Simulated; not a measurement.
# O8Li4Cr4, PBE: a self-consistent calculation at fixed positions

Program: an electronic-structure code (development build), plane waves with its own PAW datasets. The cell is strained, with displaced atoms. It was generated, and needn't be a real material.

## Input

Lengths are in Å, energies in eV and positions fractional. Keys for the starting density, mixing and convergence are left out.

```yaml
crystal:
  lattice:
    - [5.792406, -0.038849, -0.012977]
    - [-2.929847, 5.122821, 0.020865]
    - [0.000456, -1.687366, 4.796774]
  atoms:
    - { symbol: O, position: [0.123523, 0.24877, 0.712353] }
    - { symbol: O, position: [0.10892, 0.723888, 0.708971] }
    - { symbol: O, position: [0.601257, 0.228192, 0.716203] }
    - { symbol: O, position: [0.625813, 0.74021, 0.732247] }
    - { symbol: O, position: [0.386107, 0.26456, 0.283252] }
    - { symbol: O, position: [0.380828, 0.742315, 0.273402] }
    - { symbol: O, position: [0.864906, 0.263101, 0.281502] }
    - { symbol: O, position: [0.881173, 0.770001, 0.282165] }
    - { symbol: Li, position: [0.007328, 0.008182, 0.988209] }
    - { symbol: Li, position: [0.014975, 0.492488, 0.984145] }
    - { symbol: Li, position: [0.490697, 0.987139, 0.994377] }
    - { symbol: Li, position: [0.503292, 0.506005, 0.991148] }
    - { symbol: Cr, position: [0.253858, 0.021795, 0.502871] }
    - { symbol: Cr, position: [0.240898, 0.489503, 0.477624] }
    - { symbol: Cr, position: [0.738433, 0.986914, 0.496827] }
    - { symbol: Cr, position: [0.740481, 0.485888, 0.489742] }
kpoints:
  mp_grid: { grid: [4, 4, 4], shift: [0.5, 0.0, 0.5] }
magnetization:
  spin_polarized: false
scf:
  occupations: { method: fermi_dirac }
  lower_state_search: "off"
hamiltonian:
  pseudopotentials: { kind: paw }
  xc: pbe
basis:
  ecutwfc: 420
```

## Result

- Free energy: -18877.5112 eV per cell, -1179.8445 eV per atom (its zero depends on the PAW datasets)
- Energy extrapolated to zero smearing: -18877.2517 eV per cell
- Valence electrons: 116
- k-points at the start of the run: 32
- Spin: not polarised

Electrons near each atom are the smooth valence density's integral over a sphere (radii in Å: O 0.95, Li 1.40, Cr 1.40). The spheres may overlap, only waves up to 11 Å⁻¹ are summed, and the values aren't ionic charges.

| Atom | Electrons |
|---|---|
| O 1 | 5.76 |
| O 2 | 5.72 |
| O 3 | 5.75 |
| O 4 | 5.70 |
| O 5 | 5.79 |
| O 6 | 5.75 |
| O 7 | 5.76 |
| O 8 | 5.72 |
| Li 9 | 3.14 |
| Li 10 | 3.21 |
| Li 11 | 3.18 |
| Li 12 | 3.32 |
| Cr 13 | 14.39 |
| Cr 14 | 14.38 |
| Cr 15 | 14.24 |
| Cr 16 | 14.48 |

Long-wave Fourier components of the smooth valence density, as the integral over the cell of the density times exp(-iG·r), in electrons:

| h k l | d, Å | Re | Im |
|---|---|---|---|
| 1 -1 0 | 4.995 | 1.51 | 0.63 |
| 1 0 0 | 4.934 | -1.79 | -0.08 |
| 0 1 0 | 4.819 | -1.05 | -2.35 |
| 0 0 1 | 4.801 | -45.4 | -1.83 |
| 0 1 -1 | 4.153 | 0.22 | 0.86 |
| 1 -1 1 | 3.792 | 0.46 | 1.01 |
| 1 0 -1 | 3.782 | 0.27 | -0.45 |
| 1 -1 -1 | 3.205 | -2.01 | 0.96 |
| 1 0 1 | 3.178 | 0.42 | 0.34 |
| 0 1 1 | 2.950 | 0.01 | 4.45 |
| 2 -1 0 | 2.896 | 0.09 | -0.35 |
| 1 -2 0 | 2.826 | 4.88 | -1.34 |
| 1 -2 1 | 2.815 | -4.55 | -1.86 |
| 1 1 0 | 2.793 | -3.19 | 1.70 |

This state isn't known to be the ground state. Spin polarisation was switched off, and a magnetic state may lie much lower.
